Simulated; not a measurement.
# Ta2As2, a composed functional: a self-consistent calculation at fixed positions

Program: an electronic-structure code (development build), plane waves with its own PAW datasets. The cell is a known structure type with other elements put in, at an estimated volume. It was generated, and needn't be a real material.

## Input

Lengths are in Å, energies in eV and positions fractional. Keys for the starting density, mixing and convergence are left out.

```yaml
crystal:
  lattice:
    - [0.0, 3.459075, 0.0]
    - [3.459075, 0.0, 0.0]
    - [1.729537, 1.729537, -5.915745]
  atoms:
    - { symbol: Ta, position: [0.0, 0.0, 0.0] }
    - { symbol: Ta, position: [0.75, 0.25, 0.5] }
    - { symbol: As, position: [0.5, 0.5, 0.0] }
    - { symbol: As, position: [0.25, 0.75, 0.5] }
kpoints:
  mp_grid: { grid: [4, 4, 2], shift: [0, 0, 0] }
magnetization:
  spin_polarized: false
scf:
  occupations: { method: fermi_dirac, width: 0.0801 }
hamiltonian:
  pseudopotentials: { kind: paw }
  xc: { preset: r2scan0, exx: 0.346 }
basis:
  ecutwfc: 500
```

## Result

The hybrid ran on the mesh above. Its free energy and density were then corrected to a 5×5×3 mesh, by adding the change that an r2SCAN run showed between the two meshes.

- Free energy: -29602.4881 eV per cell, -7400.6220 eV per atom (its zero depends on the PAW datasets)
- Valence electrons: 56
- k-points at the start of the run: 14
- Spin: not polarised

Electrons near each atom are the smooth valence density's integral over a sphere (radii in Å: Ta 1.40, As 1.40). The spheres may overlap, only waves up to 11 Å⁻¹ are summed, and the values aren't ionic charges.

| Atom | Electrons |
|---|---|
| Ta 1 | 11.33 |
| Ta 2 | 11.33 |
| As 3 | 14.64 |
| As 4 | 14.64 |

Long-wave Fourier components of the smooth valence density, as its integral over the cell times exp(-iG·r), in electrons:

| h k l | d, Å | Re | Im |
|---|---|---|---|
| 0 1 1 | 3.320 | -3.38 | -3.38 |
| 1 0 1 | 3.320 | -3.38 | 3.38 |
| 0 1 0 | 3.320 | -3.38 | 3.38 |
| 1 0 0 | 3.320 | -3.38 | -3.38 |
| 0 0 2 | 2.958 | 32.6 | 0.00 |
| 0 1 2 | 2.600 | -3.74 | 3.74 |
| 0 1 -1 | 2.600 | -3.74 | -3.74 |
| 1 0 2 | 2.600 | -3.74 | -3.74 |
| 1 0 -1 | 2.600 | -3.74 | 3.74 |
| 1 1 0 | 2.260 | 24.6 | 0.00 |
| 1 1 2 | 2.260 | 24.6 | 0.00 |
| 1 -1 1 | 2.260 | 24.6 | 0.00 |
| 1 -1 -1 | 2.260 | 24.6 | 0.00 |
| 0 1 3 | 1.953 | -3.79 | -3.79 |

This state isn't known to be the ground state.
